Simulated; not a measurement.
# Tl2Se4Al2, a composed functional: a self-consistent calculation at fixed positions

Program: an electronic-structure code (development build), plane waves with its own PAW datasets. The cell is strained, with displaced atoms. It was generated, and needn't be a real material.

## Input

Lengths are in Å, energies in eV and positions fractional. Keys for the starting density, mixing and convergence are left out.

```yaml
crystal:
  lattice:
    - [0.140964, -0.017397, 6.20679]
    - [4.113549, -3.988872, 3.205184]
    - [4.005498, 4.021785, -3.023971]
  atoms:
    - { symbol: Tl, position: [0.264097, 0.982075, 0.973021] }
    - { symbol: Tl, position: [0.783229, 0.996554, 0.017842] }
    - { symbol: Se, position: [0.643561, 0.547609, 0.821863] }
    - { symbol: Se, position: [0.11056, 0.215866, 0.495081] }
    - { symbol: Se, position: [0.358361, 0.476771, 0.187804] }
    - { symbol: Se, position: [0.836467, 0.84477, 0.51453] }
    - { symbol: Al, position: [0.730085, 0.553521, 0.518326] }
    - { symbol: Al, position: [0.264163, 0.508858, 0.518837] }
kpoints:
  mp_grid: { grid: [4, 3, 3], shift: [0.0, 0.5, 0.0] }
magnetization:
  spin_polarized: false
scf:
  occupations: { method: gaussian, width: 0.0299 }
  lower_state_search: "off"
hamiltonian:
  pseudopotentials: { kind: paw }
  xc:
    exchange: { pbe: { weight: 1.0, kappa: 0.568, mu: 0.1468 } }
    correlation: pbesol
basis:
  ecutwfc: 420
```

## Result

- Free energy: -45461.1716 eV per cell, -5682.6465 eV per atom (its zero depends on the PAW datasets)
- Energy extrapolated to zero smearing: -45461.1716 eV per cell
- Valence electrons: 96
- k-points at the start of the run: 19
- Spin: not polarised

Electrons near each atom are the smooth valence density's integral over a sphere (radii in Å: Tl 1.40, Se 1.40, Al 1.40). The spheres may overlap, only waves up to 11 Å⁻¹ are summed, and the values aren't ionic charges.

| Atom | Electrons |
|---|---|
| Tl 1 | 11.21 |
| Tl 2 | 11.19 |
| Se 3 | 15.20 |
| Se 4 | 15.10 |
| Se 5 | 15.07 |
| Se 6 | 15.12 |
| Al 7 | 2.49 |
| Al 8 | 2.25 |

Long-wave Fourier components of the smooth valence density, as its integral over the cell times exp(-iG·r), in electrons:

| h k l | d, Å | Re | Im |
|---|---|---|---|
| 0 0 1 | 5.718 | 0.56 | 1.49 |
| 0 1 0 | 5.670 | 0.89 | 2.07 |
| 1 1 0 | 5.038 | 1.85 | -0.88 |
| 1 1 -1 | 4.914 | -4.61 | 1.11 |
| 1 0 0 | 4.886 | 1.39 | 2.85 |
| 1 0 -1 | 4.823 | -4.92 | -2.63 |
| 0 1 1 | 4.056 | -6.88 | 5.18 |
| 0 1 -1 | 3.997 | 6.33 | 2.09 |
| 1 1 1 | 3.185 | 34.9 | -3.22 |
| 1 2 0 | 3.176 | -24.9 | 5.59 |
| 1 0 1 | 3.132 | -34.2 | -1.74 |
| 1 2 -1 | 3.130 | 39.6 | -6.35 |
| 2 1 -1 | 3.101 | 29.2 | 6.16 |
| 1 1 -2 | 3.092 | -36.0 | 0.37 |

This state isn't known to be the ground state.
